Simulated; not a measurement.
# Si2Ru2Zr2, HSE06: a self-consistent calculation at fixed positions

Program: an electronic-structure code (development build), plane waves with its own PAW datasets. The cell is a known structure type with other elements put in, at an estimated volume. It was generated, and needn't be a real material.

## Input

Lengths are in Å, energies in eV and positions fractional. Keys for the starting density, mixing and convergence are left out.

```yaml
crystal:
  lattice:
    - [3.372679, 0.0, 0.0]
    - [0.0, 3.372679, 0.0]
    - [0.0, 0.0, 7.780243]
  atoms:
    - { symbol: Si, position: [0.0, 0.0, 0.0] }
    - { symbol: Si, position: [0.5, 0.5, 0.0] }
    - { symbol: Ru, position: [0.5, 0.0, 0.6219] }
    - { symbol: Ru, position: [0.0, 0.5, 0.3781] }
    - { symbol: Zr, position: [0.5, 0.0, 0.2574] }
    - { symbol: Zr, position: [0.0, 0.5, 0.7426] }
kpoints:
  mp_grid: { grid: [3, 3, 1], shift: [0, 0, 0] }
magnetization:
  spin_polarized: false
scf:
  occupations: { method: fermi_dirac, width: 0.0107 }
hamiltonian:
  pseudopotentials: { kind: paw }
  xc: hse06
basis:
  ecutwfc: 420
```

## Result

The hybrid ran on the mesh above. Its free energy and density were then corrected to a 5×5×3 mesh, by adding the change that a PBE run showed between the two meshes.

- Free energy: -21403.6078 eV per cell, -3567.2680 eV per atom (its zero depends on the PAW datasets)
- Valence electrons: 64
- k-points at the start of the run: 3
- Spin: not polarised

Electrons near each atom are the smooth valence density's integral over a sphere (radii in Å: Si 1.40, Ru 1.40, Zr 1.40). The spheres may overlap, only waves up to 11 Å⁻¹ are summed, and the values aren't ionic charges.

| Atom | Electrons |
|---|---|
| Si 1 | 4.07 |
| Si 2 | 4.07 |
| Ru 3 | 15.41 |
| Ru 4 | 15.41 |
| Zr 5 | 10.69 |
| Zr 6 | 10.69 |

Long-wave Fourier components of the smooth valence density, as the integral over the cell of the density times exp(-iG·r), in electrons:

| h k l | d, Å | Re | Im |
|---|---|---|---|
| 0 0 1 | 7.780 | -15.6 | 0.00 |
| 0 0 2 | 3.890 | -10.7 | 0.00 |
| 0 1 1 | 3.094 | 0.00 | 1.49 |
| 0 1 -1 | 3.094 | 0.00 | -1.49 |
| 1 0 1 | 3.094 | 0.00 | -1.49 |
| 1 0 -1 | 3.094 | 0.00 | 1.49 |
| 0 0 3 | 2.593 | 13.8 | 0.00 |
| 0 1 2 | 2.548 | 0.00 | -15.5 |
| 0 1 -2 | 2.548 | 0.00 | 15.5 |
| 1 0 2 | 2.548 | 0.00 | 15.5 |
| 1 0 -2 | 2.548 | 0.00 | -15.5 |
| 1 1 0 | 2.385 | -22.8 | 0.00 |
| 1 -1 0 | 2.385 | -22.8 | 0.00 |
| 1 1 1 | 2.280 | 11.1 | 0.00 |

This state isn't known to be the ground state.
